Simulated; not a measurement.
# Cs3DyF6, PBE: a self-consistent calculation at fixed positions

Program: an electronic-structure code (development build), plane waves with its own PAW datasets. The cell is a known structure type with other elements put in, then strained and with its atoms displaced. It was generated, and needn't be a real material.

## Input

Lengths are in Å, energies in eV and positions fractional. Keys for the starting density, mixing and convergence are left out.

```yaml
crystal:
  lattice:
    - [0.113363, 4.957682, 5.16639]
    - [4.953872, 0.244318, 5.035435]
    - [5.112814, 4.985669, 0.085376]
  atoms:
    - { symbol: Cs, position: [0.498189, 0.512904, 0.490704] }
    - { symbol: Dy, position: [0.992119, 0.99497, 0.007457] }
    - { symbol: Cs, position: [0.246323, 0.254782, 0.252883] }
    - { symbol: Cs, position: [0.753083, 0.754911, 0.74638] }
    - { symbol: F, position: [0.774921, 0.213552, 0.228991] }
    - { symbol: F, position: [0.228178, 0.776932, 0.224135] }
    - { symbol: F, position: [0.227375, 0.776005, 0.773682] }
    - { symbol: F, position: [0.781739, 0.218223, 0.783548] }
    - { symbol: F, position: [0.225106, 0.220855, 0.777523] }
    - { symbol: F, position: [0.772708, 0.777666, 0.221067] }
kpoints:
  mp_grid: { grid: [3, 3, 3], shift: [0.0, 0.5, 0.0] }
magnetization:
  spin_polarized: false
scf:
  occupations: { method: fermi_dirac }
  lower_state_search: "off"
hamiltonian:
  pseudopotentials: { kind: paw }
  xc: pbe
basis:
  ecutwfc: 420
```

## Result

- Free energy: -32478.7052 eV per cell, -3247.8705 eV per atom (its zero depends on the PAW datasets)
- Energy extrapolated to zero smearing: -32478.2823 eV per cell
- Valence electrons: 89
- k-points at the start of the run: 14
- Spin: not polarised

Electrons near each atom are the smooth valence density's integral over a sphere (radii in Å: Cs 1.40, Dy 1.40, F 0.96). The spheres may overlap, only waves up to 11 Å⁻¹ are summed, and the values aren't ionic charges.

| Atom | Electrons |
|---|---|
| Cs 1 | 6.76 |
| Dy 2 | 17.96 |
| Cs 3 | 6.67 |
| Cs 4 | 6.67 |
| F 5 | 6.69 |
| F 6 | 6.70 |
| F 7 | 6.69 |
| F 8 | 6.71 |
| F 9 | 6.67 |
| F 10 | 6.69 |

Long-wave Fourier components of the smooth valence density, as its integral over the cell times exp(-iG·r), in electrons:

| h k l | d, Å | Re | Im |
|---|---|---|---|
| 1 1 1 | 5.899 | 17.3 | 0.61 |
| 0 0 1 | 5.764 | 16.9 | -1.20 |
| 1 0 0 | 5.715 | 16.9 | 0.65 |
| 0 1 0 | 5.517 | 17.9 | 1.15 |
| 1 1 0 | 5.054 | 24.4 | 1.21 |
| 0 1 1 | 4.971 | 24.5 | -0.35 |
| 1 0 1 | 4.840 | 24.5 | 1.01 |
| 2 1 1 | 3.575 | 15.3 | 1.63 |
| 1 1 2 | 3.569 | 15.5 | 0.69 |
| 1 0 -1 | 3.563 | 15.1 | 1.02 |
| 1 2 1 | 3.525 | 15.3 | -0.99 |
| 0 1 -1 | 3.421 | 14.7 | 0.36 |
| 1 -1 0 | 3.375 | 14.4 | 1.79 |
| 2 2 1 | 3.076 | 8.86 | 1.61 |

This state isn't known to be the ground state.
